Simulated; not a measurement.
# Co2TbB2, r2SCAN: a self-consistent calculation at fixed positions

Program: an electronic-structure code (development build), plane waves with its own PAW datasets. The cell is strained, with displaced atoms. It was generated, and needn't be a real material.

## Input

Lengths are in Å, energies in eV and positions fractional. Keys for the starting density, mixing and convergence are left out.

```yaml
crystal:
  lattice:
    - [0.029773, 3.670889, 0.076239]
    - [3.715289, 0.029773, -0.013607]
    - [1.890547, 1.74939, -4.699884]
  atoms:
    - { symbol: Co, position: [0.754575, 0.269246, 0.498823] }
    - { symbol: Co, position: [0.262607, 0.763216, 0.530781] }
    - { symbol: Tb, position: [0.987462, 0.975032, 0.987886] }
    - { symbol: B, position: [0.403441, 0.381299, 0.232925] }
    - { symbol: B, position: [0.705614, 0.661942, 0.734661] }
kpoints:
  mp_grid: { grid: [5, 5, 4], shift: [0.0, 0.5, 0.5] }
magnetization:
  spin_polarized: false
scf:
  occupations: { method: fermi_dirac }
  lower_state_search: standard
hamiltonian:
  pseudopotentials: { kind: paw }
  xc: r2scan
basis:
  ecutwfc: 500
```

## Result

- Free energy: -20528.1445 eV per cell, -4105.6289 eV per atom (its zero depends on the PAW datasets)
- Energy extrapolated to zero smearing: -20528.0723 eV per cell
- Valence electrons: 59
- k-points at the start of the run: 50
- Spin: not polarised

Electrons near each atom are the smooth valence density's integral over a sphere (radii in Å: Co 1.39, Tb 1.40, B 1.15). The spheres may overlap, only waves up to 11 Å⁻¹ are summed, and the values aren't ionic charges.

| Atom | Electrons |
|---|---|
| Co 1 | 17.02 |
| Co 2 | 17.09 |
| Tb 3 | 16.89 |
| B 4 | 2.59 |
| B 5 | 2.86 |

Long-wave Fourier components of the smooth valence density, as its integral over the cell times exp(-iG·r), in electrons:

| h k l | d, Å | Re | Im |
|---|---|---|---|
| 0 0 1 | 4.728 | -14.6 | 3.94 |
| 1 0 0 | 3.470 | 10.3 | 1.74 |
| 0 1 1 | 3.467 | 7.68 | 3.50 |
| 0 1 0 | 3.448 | 10.0 | 2.38 |
| 1 0 1 | 3.372 | 13.2 | 2.12 |
| 1 1 1 | 2.632 | -10.8 | 8.12 |
| 1 -1 0 | 2.589 | -11.0 | -2.37 |
| 1 0 -1 | 2.442 | 9.28 | -0.66 |
| 0 1 2 | 2.413 | 14.0 | 1.79 |
| 0 1 -1 | 2.394 | 13.3 | 0.45 |
| 0 0 2 | 2.364 | 28.4 | -2.91 |
| 1 0 2 | 2.342 | 5.15 | 3.10 |
| 1 1 0 | 2.324 | 29.8 | -1.01 |
| 1 -1 -1 | 2.305 | 30.0 | 1.66 |

This state isn't known to be the ground state.
